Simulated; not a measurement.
# CaS, r2SCAN: a self-consistent calculation at fixed positions

Program: an electronic-structure code (development build), plane waves with its own PAW datasets. The cell is a known structure type with other elements put in, at an estimated volume. It was generated, and needn't be a real material.

## Input

Lengths are in Å, energies in eV and positions fractional. Keys for the starting density, mixing and convergence are left out.

```yaml
crystal:
  lattice:
    - [0.0, 2.825085, 2.825085]
    - [2.825085, 0.0, 2.825085]
    - [2.825085, 2.825085, 0.0]
  atoms:
    - { symbol: Ca, position: [0.0, 0.0, 0.0] }
    - { symbol: S, position: [0.5, 0.5, 0.5] }
kpoints:
  mp_grid: { grid: [6, 6, 6], shift: [0.0, 0.0, 0.0] }
magnetization:
  spin_polarized: false
scf:
  occupations: { method: tetrahedron }
  lower_state_search: "off"
hamiltonian:
  pseudopotentials: { kind: paw }
  xc: r2scan
basis:
  ecutwfc: 500
```

## Result

- Free energy: -2732.4057 eV per cell, -1366.2028 eV per atom (its zero depends on the PAW datasets)
- Valence electrons: 16
- k-points at the start of the run: 16
- Spin: not polarised

Electrons near each atom are the smooth valence density's integral over a sphere (radii in Å: Ca 1.40, S 1.32). The spheres may overlap, only waves up to 11 Å⁻¹ are summed, and the values aren't ionic charges.

| Atom | Electrons |
|---|---|
| Ca 1 | 8.46 |
| S 2 | 5.44 |

Long-wave Fourier components of the smooth valence density, as its integral over the cell times exp(-iG·r), in electrons:

| h k l | d, Å | Re | Im |
|---|---|---|---|
| 0 1 0 | 3.262 | 2.88 | 0.00 |
| 1 0 0 | 3.262 | 2.88 | 0.00 |
| 0 0 1 | 3.262 | 2.88 | 0.00 |
| 1 1 1 | 3.262 | 2.88 | 0.00 |
| 0 1 1 | 2.825 | 7.76 | 0.00 |
| 1 0 1 | 2.825 | 7.76 | 0.00 |
| 1 1 0 | 2.825 | 7.76 | 0.00 |
| 0 1 -1 | 1.998 | 4.32 | 0.00 |
| 1 0 -1 | 1.998 | 4.32 | 0.00 |
| 1 1 2 | 1.998 | 4.32 | 0.00 |
| 1 2 1 | 1.998 | 4.32 | 0.00 |
| 1 -1 0 | 1.998 | 4.32 | 0.00 |
| 2 1 1 | 1.998 | 4.32 | 0.00 |
| 0 2 1 | 1.704 | 2.52 | 0.00 |

This state isn't known to be the ground state.
